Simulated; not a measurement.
# Nb2S2, r2SCAN with spin-orbit coupling: a self-consistent calculation at fixed positions

Program: an electronic-structure code (development build), plane waves with its own PAW datasets. The cell is strained, with displaced atoms. It was generated, and needn't be a real material.

## Input

Lengths are in Å, energies in eV and positions fractional. Keys for the starting density, mixing and convergence are left out.

```yaml
crystal:
  lattice:
    - [1.640093, 2.868069, 0.005294]
    - [-1.601807, 2.845965, 0.022943]
    - [-0.034342, 0.031721, 6.502457]
  atoms:
    - { symbol: Nb, position: [0.017956, 0.020076, 0.006224], spin: 1, spin_axis: [-0.00528, 0.00488, 0.99997] }
    - { symbol: Nb, position: [0.001856, 0.017196, 0.501533], spin: 1, spin_axis: [-0.00528, 0.00488, 0.99997] }
    - { symbol: S, position: [0.303512, 0.33439, 0.242723] }
    - { symbol: S, position: [0.654678, 0.666616, 0.756734] }
kpoints:
  mp_grid: { grid: [6, 6, 3], shift: [0.0, 0.0, 0.5] }
magnetization:
  noncollinear: true
  spin_orbit: true
scf:
  occupations: { method: fermi_dirac }
hamiltonian:
  pseudopotentials: { kind: paw_fr }
  xc: r2scan
basis:
  ecutwfc: 500
```

## Result

- Free energy: -10931.5616 eV per cell, -2732.8904 eV per atom (its zero depends on the PAW datasets)
- Energy extrapolated to zero smearing: -10931.5330 eV per cell
- Valence electrons: 38
- k-points at the start of the run: 108
- Spin: spinor wavefunctions, with every site's spin moment under 0.01 μB

Electrons near each atom are the smooth valence density's integral over a sphere (radii in Å: Nb 1.40, S 1.32). The spheres may overlap, only waves up to 11 Å⁻¹ are summed, and the values aren't ionic charges.

| Atom | Electrons |
|---|---|
| Nb 1 | 11.73 |
| Nb 2 | 11.55 |
| S 3 | 5.91 |
| S 4 | 5.85 |

Long-wave Fourier components of the smooth valence density, as the integral over the cell of the density times exp(-iG·r), in electrons:

| h k l | d, Å | Re | Im |
|---|---|---|---|
| 0 0 1 | 6.502 | 0.43 | -0.33 |
| 0 0 2 | 3.251 | 8.88 | -0.76 |
| 1 1 0 | 2.857 | 9.99 | -2.66 |
| 1 0 0 | 2.836 | 10.5 | -1.09 |
| 0 1 0 | 2.803 | 10.1 | -1.47 |
| 1 1 1 | 2.625 | 3.07 | -0.40 |
| 1 1 -1 | 2.606 | -3.42 | -0.97 |
| 1 0 -1 | 2.604 | 3.41 | 0.04 |
| 1 0 1 | 2.595 | -3.58 | -1.25 |
| 0 1 1 | 2.587 | -3.45 | -0.29 |
| 0 1 -1 | 2.561 | 3.19 | 0.06 |
| 0 0 3 | 2.167 | -0.36 | -0.40 |
| 1 1 2 | 2.157 | 9.67 | -1.74 |
| 1 0 -2 | 2.142 | 9.58 | 0.05 |

This state isn't known to be the ground state.
